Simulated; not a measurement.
# NiSnF6, PBE +U: a self-consistent calculation at fixed positions

Program: an electronic-structure code (development build), plane waves with its own PAW datasets. The cell is a slab in vacuum. It was generated, and needn't be a real material.

## Input

Lengths are in Å, energies in eV and positions fractional. Keys for the starting density, mixing and convergence are left out.

```yaml
crystal:
  lattice:
    - [5.248257, 0.0, 0.0]
    - [2.403147, -4.33683, 0.0]
    - [0.0, 0.0, 11.391365]
  atoms:
    - { symbol: Ni, position: [0.483186, 0.419028, 0.074136] }
    - { symbol: Sn, position: [0.794305, 0.691793, 0.24748] }
    - { symbol: F, position: [0.258289, 0.910283, 0.045074] }
    - { symbol: F, position: [0.052295, 0.945624, 0.280857] }
    - { symbol: F, position: [0.063192, 0.369983, 0.17444] }
    - { symbol: F, position: [0.645582, 0.903827, 0.065164] }
    - { symbol: F, position: [0.586722, 0.485845, 0.248905] }
    - { symbol: F, position: [0.468757, 0.105566, 0.349566] }
kpoints:
  mp_grid: { grid: [4, 4, 1], shift: [0.5, 0.0, 0.0] }
magnetization:
  spin_polarized: true
scf:
  occupations: { method: fermi_dirac }
hamiltonian:
  pseudopotentials: { kind: paw }
  xc: pbe
  hubbard:
    projectors: all-electron-ortho-atomic
    sites: [{ species: Ni, l: d, u_eff: 5.46 }]
basis:
  ecutwfc: 420
```

## Result

- Free energy: -16706.0880 eV per cell, -2088.2610 eV per atom (its zero depends on the PAW datasets)
- Energy extrapolated to zero smearing: -16706.0670 eV per cell
- Valence electrons: 74
- k-points at the start of the run: 8
- Spin: collinear
- Total spin moment of the cell: about 2.0 μB

Electrons near each atom are the smooth valence density's integral over a sphere (radii in Å: Ni 1.38, Sn 1.40, F 0.96). The spheres may overlap, only waves up to 11 Å⁻¹ are summed, and the values aren't ionic charges. The spin moments are the program's own, from other spheres that don't overlap.

| Atom | Electrons | Spin moment, μB |
|---|---|---|
| Ni 1 | 16.52 | 1.72 |
| Sn 2 | 12.89 | 0.00 |
| F 3 | 6.59 | 0.06 |
| F 4 | 6.57 | 0.00 |
| F 5 | 6.81 | 0.01 |
| F 6 | 6.62 | 0.02 |
| F 7 | 6.78 | 0.02 |
| F 8 | 6.56 | 0.00 |

Eigenvalues of the Hubbard occupation matrices (spin up; spin down):

- Ni 1 3d: 0.99 1.00 1.00 1.00 1.00; 0.04 0.16 1.00 1.00 1.00

Long-wave Fourier components of the smooth valence density, as the integral over the cell of the density times exp(-iG·r), in electrons:

| h k l | d, Å | Re | Im |
|---|---|---|---|
| 0 0 1 | 11.391 | 26.5 | -51.1 |
| 0 0 2 | 5.696 | -10.2 | -18.3 |
| 1 0 0 | 4.591 | -16.4 | 4.37 |
| 1 1 0 | 4.388 | 0.13 | 1.88 |
| 0 1 0 | 4.337 | -5.48 | 2.27 |
| 1 0 1 | 4.258 | -4.74 | 2.27 |
| 1 0 -1 | 4.258 | -19.1 | -7.70 |
| 1 1 1 | 4.095 | 7.39 | 4.78 |
| 1 1 -1 | 4.095 | 7.97 | -2.25 |
| 0 1 1 | 4.053 | -5.27 | 5.94 |
| 0 1 -1 | 4.053 | -10.4 | -5.79 |
| 0 0 3 | 3.797 | 11.0 | -5.06 |
| 1 0 2 | 3.574 | -15.8 | -4.76 |
| 1 0 -2 | 3.574 | -14.5 | -17.3 |

This state isn't known to be the ground state.
